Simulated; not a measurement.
# Rh8As8, PBE: a self-consistent calculation at fixed positions

Program: an electronic-structure code (development build), plane waves with its own PAW datasets. The cell is strained, with displaced atoms. It was generated, and needn't be a real material.

## Input

Lengths are in Å, energies in eV and positions fractional. Keys for the starting density, mixing and convergence are left out.

```yaml
crystal:
  lattice:
    - [5.582491, -0.020774, 0.000456]
    - [-0.026467, 7.109445, 0.00845]
    - [0.000487, 0.007081, 5.966878]
  atoms:
    - { symbol: Rh, position: [0.049733, 0.123253, 0.210088] }
    - { symbol: Rh, position: [0.051142, 0.628263, 0.202665] }
    - { symbol: Rh, position: [0.450921, 0.373433, 0.71694] }
    - { symbol: Rh, position: [0.449768, 0.875262, 0.712222] }
    - { symbol: Rh, position: [0.553548, 0.124585, 0.293] }
    - { symbol: Rh, position: [0.546656, 0.631289, 0.283184] }
    - { symbol: Rh, position: [0.950682, 0.366842, 0.777818] }
    - { symbol: Rh, position: [0.94531, 0.873208, 0.787695] }
    - { symbol: As, position: [0.211817, 0.127293, 0.579155] }
    - { symbol: As, position: [0.2031, 0.622163, 0.57691] }
    - { symbol: As, position: [0.290713, 0.370868, 0.075159] }
    - { symbol: As, position: [0.295257, 0.878201, 0.078146] }
    - { symbol: As, position: [0.7151, 0.123367, 0.916202] }
    - { symbol: As, position: [0.707544, 0.628048, 0.920471] }
    - { symbol: As, position: [0.794183, 0.373237, 0.418113] }
    - { symbol: As, position: [0.793152, 0.874301, 0.417475] }
kpoints:
  mp_grid: { grid: [3, 3, 3], shift: [0.5, 0.0, 0.5] }
magnetization:
  spin_polarized: false
scf:
  occupations: { method: fermi_dirac }
  lower_state_search: "off"
hamiltonian:
  pseudopotentials: { kind: paw }
  xc: pbe
basis:
  ecutwfc: 420
```

## Result

- Free energy: -90076.7325 eV per cell, -5629.7958 eV per atom (its zero depends on the PAW datasets)
- Energy extrapolated to zero smearing: -90076.5905 eV per cell
- Valence electrons: 256
- k-points at the start of the run: 14
- Spin: not polarised

Electrons near each atom are the smooth valence density's integral over a sphere (radii in Å: Rh 1.40, As 1.40). The spheres may overlap, only waves up to 11 Å⁻¹ are summed, and the values aren't ionic charges.

| Atom | Electrons |
|---|---|
| Rh 1 | 16.71 |
| Rh 2 | 16.66 |
| Rh 3 | 16.71 |
| Rh 4 | 16.68 |
| Rh 5 | 16.69 |
| Rh 6 | 16.67 |
| Rh 7 | 16.73 |
| Rh 8 | 16.72 |
| As 9 | 14.58 |
| As 10 | 14.49 |
| As 11 | 14.57 |
| As 12 | 14.60 |
| As 13 | 14.60 |
| As 14 | 14.57 |
| As 15 | 14.56 |
| As 16 | 14.59 |

Long-wave Fourier components of the smooth valence density, as the integral over the cell of the density times exp(-iG·r), in electrons:

| h k l | d, Å | Re | Im |
|---|---|---|---|
| 0 1 0 | 7.109 | 1.89 | -0.29 |
| 0 0 1 | 5.967 | 0.67 | 0.73 |
| 1 0 0 | 5.582 | 0.56 | 0.48 |
| 0 1 1 | 4.576 | 1.64 | 1.02 |
| 0 1 -1 | 4.565 | -1.68 | 1.91 |
| 1 -1 0 | 4.407 | 0.32 | 1.93 |
| 1 1 0 | 4.375 | -0.98 | 0.21 |
| 1 0 1 | 4.077 | 1.32 | -0.45 |
| 1 0 -1 | 4.076 | 1.74 | -0.63 |
| 0 2 0 | 3.555 | -3.46 | -0.03 |
| 1 -1 -1 | 3.547 | 2.52 | -0.45 |
| 1 -1 1 | 3.542 | 2.09 | 0.50 |
| 1 1 1 | 3.531 | 0.16 | -0.67 |
| 1 1 -1 | 3.525 | 1.34 | 0.48 |

This state isn't known to be the ground state.
